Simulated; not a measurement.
# TlBiS2, r2SCAN with spin-orbit coupling: a self-consistent calculation at fixed positions

Program: an electronic-structure code (development build), plane waves with its own PAW datasets. The cell is strained, with displaced atoms. It was generated, and needn't be a real material.

## Input

Lengths are in Å, energies in eV and positions fractional. Keys for the starting density, mixing and convergence are left out.

```yaml
crystal:
  lattice:
    - [2.022773, 3.494018, 0.037683]
    - [-2.022542, 3.493885, 0.011883]
    - [0.045754, -2.278465, 7.212383]
  atoms:
    - { symbol: Tl, position: [0.50842, 0.523001, 0.521488] }
    - { symbol: Bi, position: [0.951545, 0.035252, 0.015989] }
    - { symbol: S, position: [0.225915, 0.278009, 0.773324] }
    - { symbol: S, position: [0.667271, 0.763109, 0.224609] }
kpoints:
  mp_grid: { grid: [5, 5, 3], shift: [0.5, 0.0, 0.0] }
magnetization:
  noncollinear: true
  spin_orbit: true
scf:
  occupations: { method: fermi_dirac }
hamiltonian:
  pseudopotentials: { kind: paw_fr }
  xc: r2scan
basis:
  ecutwfc: 500
```

## Result

- Free energy: -25615.4611 eV per cell, -6403.8653 eV per atom (its zero depends on the PAW datasets)
- Energy extrapolated to zero smearing: -25615.4599 eV per cell
- Valence electrons: 40
- k-points at the start of the run: 38
- Spin: spinor wavefunctions, with every site's spin moment under 0.01 μB

Electrons near each atom are the smooth valence density's integral over a sphere (radii in Å: Tl 1.40, Bi 1.40, S 1.32). The spheres may overlap, only waves up to 11 Å⁻¹ are summed, and the values aren't ionic charges.

| Atom | Electrons |
|---|---|
| Tl 1 | 11.21 |
| Bi 2 | 12.67 |
| S 3 | 5.25 |
| S 4 | 5.27 |

Long-wave Fourier components of the smooth valence density, as the integral over the cell of the density times exp(-iG·r), in electrons:

| h k l | d, Å | Re | Im |
|---|---|---|---|
| 0 0 1 | 7.228 | 3.28 | 0.26 |
| 0 0 2 | 3.614 | 10.4 | -4.09 |
| 1 0 0 | 3.466 | -0.50 | 2.70 |
| 0 1 0 | 3.454 | 0.59 | -0.78 |
| 1 1 -1 | 3.442 | 1.39 | 2.21 |
| 1 1 0 | 3.339 | 10.3 | -2.00 |
| 0 1 -1 | 3.335 | 10.2 | -0.29 |
| 1 0 -1 | 3.314 | 9.73 | 2.04 |
| 1 0 1 | 2.965 | 18.9 | 1.99 |
| 0 1 1 | 2.936 | 18.8 | -4.87 |
| 1 1 -2 | 2.918 | 19.0 | 3.58 |
| 1 1 1 | 2.740 | -0.44 | 1.54 |
| 0 1 -2 | 2.729 | -0.23 | -0.75 |
| 1 0 -2 | 2.700 | -0.41 | 1.89 |

This state isn't known to be the ground state.
